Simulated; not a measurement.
# Hf7O16, r2SCAN: a self-consistent calculation at fixed positions

Program: an electronic-structure code (development build), plane waves with its own PAW datasets. The cell is a crystal's, with a point defect. It was generated, and needn't be a real material.

## Input

Lengths are in Å, energies in eV and positions fractional. Keys for the starting density, mixing and convergence are left out.

```yaml
crystal:
  lattice:
    - [0.0, 5.10590191, 5.10590191]
    - [5.10590191, 0.0, 5.10590191]
    - [5.10590191, 5.10590191, 0.0]
  atoms:
    - { symbol: Hf, position: [0.0, 0.0, 0.5] }
    - { symbol: Hf, position: [0.0, 0.5, 0.0] }
    - { symbol: Hf, position: [0.0, 0.5, 0.5] }
    - { symbol: Hf, position: [0.5, 0.0, 0.0] }
    - { symbol: Hf, position: [0.5, 0.0, 0.5] }
    - { symbol: Hf, position: [0.5, 0.5, 0.0] }
    - { symbol: Hf, position: [0.5, 0.5, 0.5] }
    - { symbol: O, position: [0.132622462, 0.132622462, 0.132622462], spin: 0.375 }
    - { symbol: O, position: [0.132622462, 0.132622462, 0.602132613], spin: 0.375 }
    - { symbol: O, position: [0.132622462, 0.602132613, 0.132622462], spin: 0.375 }
    - { symbol: O, position: [0.125, 0.625, 0.625] }
    - { symbol: O, position: [0.602132613, 0.132622462, 0.132622462], spin: 0.375 }
    - { symbol: O, position: [0.625, 0.125, 0.625] }
    - { symbol: O, position: [0.625, 0.625, 0.125] }
    - { symbol: O, position: [0.625, 0.625, 0.625] }
    - { symbol: O, position: [0.375, 0.375, 0.375] }
    - { symbol: O, position: [0.375, 0.375, 0.875] }
    - { symbol: O, position: [0.375, 0.875, 0.375] }
    - { symbol: O, position: [0.397867387, 0.867377538, 0.867377538], spin: 0.375 }
    - { symbol: O, position: [0.875, 0.375, 0.375] }
    - { symbol: O, position: [0.867377538, 0.397867387, 0.867377538], spin: 0.375 }
    - { symbol: O, position: [0.867377538, 0.867377538, 0.397867387], spin: 0.375 }
    - { symbol: O, position: [0.867377538, 0.867377538, 0.867377538], spin: 0.375 }
kpoints:
  mp_grid: { grid: [3, 3, 3], shift: [0.0, 0.0, 0.0] }
magnetization:
  spin_polarized: true
scf:
  occupations: { method: gaussian, width: 0.0842 }
hamiltonian:
  pseudopotentials: { kind: paw }
  xc: r2scan
basis:
  ecutwfc: 500
total_charge: -1
```

## Result

- Free energy: -119246.0277 eV per cell, -5184.6099 eV per atom (its zero depends on the PAW datasets)
- Energy extrapolated to zero smearing: -119246.0162 eV per cell
- Valence electrons: 279
- k-points at the start of the run: 4
- Spin: collinear

Electrons near each atom are the smooth valence density's integral over a sphere (radii in Å: Hf 1.40, O 0.95). The spheres may overlap, only waves up to 11 Å⁻¹ are summed, and the values aren't ionic charges. The spin moments are the program's own, from other spheres that don't overlap.

| Atom | Electrons | Spin moment, μB |
|---|---|---|
| Hf 1 | 24.13 | -0.01 |
| Hf 2 | 24.13 | -0.01 |
| Hf 3 | 24.13 | -0.01 |
| Hf 4 | 24.13 | -0.01 |
| Hf 5 | 24.13 | -0.01 |
| Hf 6 | 24.13 | -0.01 |
| Hf 7 | 24.07 | 0.00 |
| O 8 | 5.72 | 0.30 |
| O 9 | 5.72 | 0.30 |
| O 10 | 5.72 | 0.30 |
| O 11 | 5.84 | 0.08 |
| O 12 | 5.72 | 0.30 |
| O 13 | 5.84 | 0.08 |
| O 14 | 5.84 | 0.08 |
| O 15 | 5.84 | 0.08 |
| O 16 | 5.84 | 0.08 |
| O 17 | 5.84 | 0.08 |
| O 18 | 5.84 | 0.08 |
| O 19 | 5.72 | 0.30 |
| O 20 | 5.84 | 0.08 |
| O 21 | 5.72 | 0.30 |
| O 22 | 5.72 | 0.30 |
| O 23 | 5.72 | 0.30 |

Long-wave Fourier components of the smooth valence density, as its integral over the cell times exp(-iG·r), in electrons:

| h k l | d, Å | Re | Im |
|---|---|---|---|
| 0 0 1 | 5.896 | -24.9 | 0.00 |
| 0 1 0 | 5.896 | -24.9 | 0.00 |
| 1 0 0 | 5.896 | -24.9 | 0.00 |
| 1 1 1 | 5.896 | -24.9 | 0.00 |
| 0 1 1 | 5.106 | -26.1 | 0.00 |
| 1 0 1 | 5.106 | -26.1 | 0.00 |
| 1 1 0 | 5.106 | -26.1 | 0.00 |
| 0 1 -1 | 3.610 | -18.7 | 0.00 |
| 1 0 -1 | 3.610 | -18.7 | 0.00 |
| 1 1 2 | 3.610 | -18.7 | 0.00 |
| 1 2 1 | 3.610 | -18.7 | 0.00 |
| 1 -1 0 | 3.610 | -18.7 | 0.00 |
| 2 1 1 | 3.610 | -18.7 | 0.00 |
| 0 1 2 | 3.079 | -17.8 | 0.00 |

This state isn't known to be the ground state.
